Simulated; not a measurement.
# AsAg, HSE06: a self-consistent calculation at fixed positions

Program: an electronic-structure code (development build), plane waves with its own PAW datasets. The cell is a known structure type with other elements put in, at an estimated volume. It was generated, and needn't be a real material.

## Input

Lengths are in Å, energies in eV and positions fractional. Keys for the starting density, mixing and convergence are left out.

```yaml
crystal:
  lattice:
    - [3.278193, 0.0, 0.0]
    - [0.0, 3.278193, 0.0]
    - [0.0, 0.0, 3.278193]
  atoms:
    - { symbol: As, position: [0.5, 0.5, 0.5] }
    - { symbol: Ag, position: [0.0, 0.0, 0.0] }
kpoints:
  mp_grid: { grid: [4, 4, 4], shift: [0, 0, 0] }
magnetization:
  spin_polarized: false
scf:
  occupations: { method: fermi_dirac }
hamiltonian:
  pseudopotentials: { kind: paw }
  xc: hse06
basis:
  ecutwfc: 420
```

## Result

The hybrid ran on the mesh above. Its free energy and density were then corrected to a 6×6×6 mesh, by adding the change that a PBE run showed between the two meshes.

- Free energy: -12450.3943 eV per cell, -6225.1972 eV per atom (its zero depends on the PAW datasets)
- Valence electrons: 34
- k-points at the start of the run: 10
- Spin: not polarised

Electrons near each atom are the smooth valence density's integral over a sphere (radii in Å: As 1.40, Ag 1.40). The spheres may overlap, only waves up to 11 Å⁻¹ are summed, and the values aren't ionic charges.

| Atom | Electrons |
|---|---|
| As 1 | 13.87 |
| Ag 2 | 18.11 |

Long-wave Fourier components of the smooth valence density, as its integral over the cell times exp(-iG·r), in electrons:

| h k l | d, Å | Re | Im |
|---|---|---|---|
| 0 0 1 | 3.278 | 2.83 | 0.00 |
| 0 1 0 | 3.278 | 2.83 | 0.00 |
| 1 0 0 | 3.278 | 2.83 | 0.00 |
| 0 1 1 | 2.318 | 18.2 | 0.00 |
| 0 1 -1 | 2.318 | 18.2 | 0.00 |
| 1 0 1 | 2.318 | 18.2 | 0.00 |
| 1 0 -1 | 2.318 | 18.2 | 0.00 |
| 1 1 0 | 2.318 | 18.2 | 0.00 |
| 1 -1 0 | 2.318 | 18.2 | 0.00 |
| 1 1 1 | 1.893 | 1.02 | 0.00 |
| 1 1 -1 | 1.893 | 1.02 | 0.00 |
| 1 -1 1 | 1.893 | 1.02 | 0.00 |
| 1 -1 -1 | 1.893 | 1.02 | 0.00 |
| 0 0 2 | 1.639 | 11.8 | 0.00 |

This state isn't known to be the ground state.
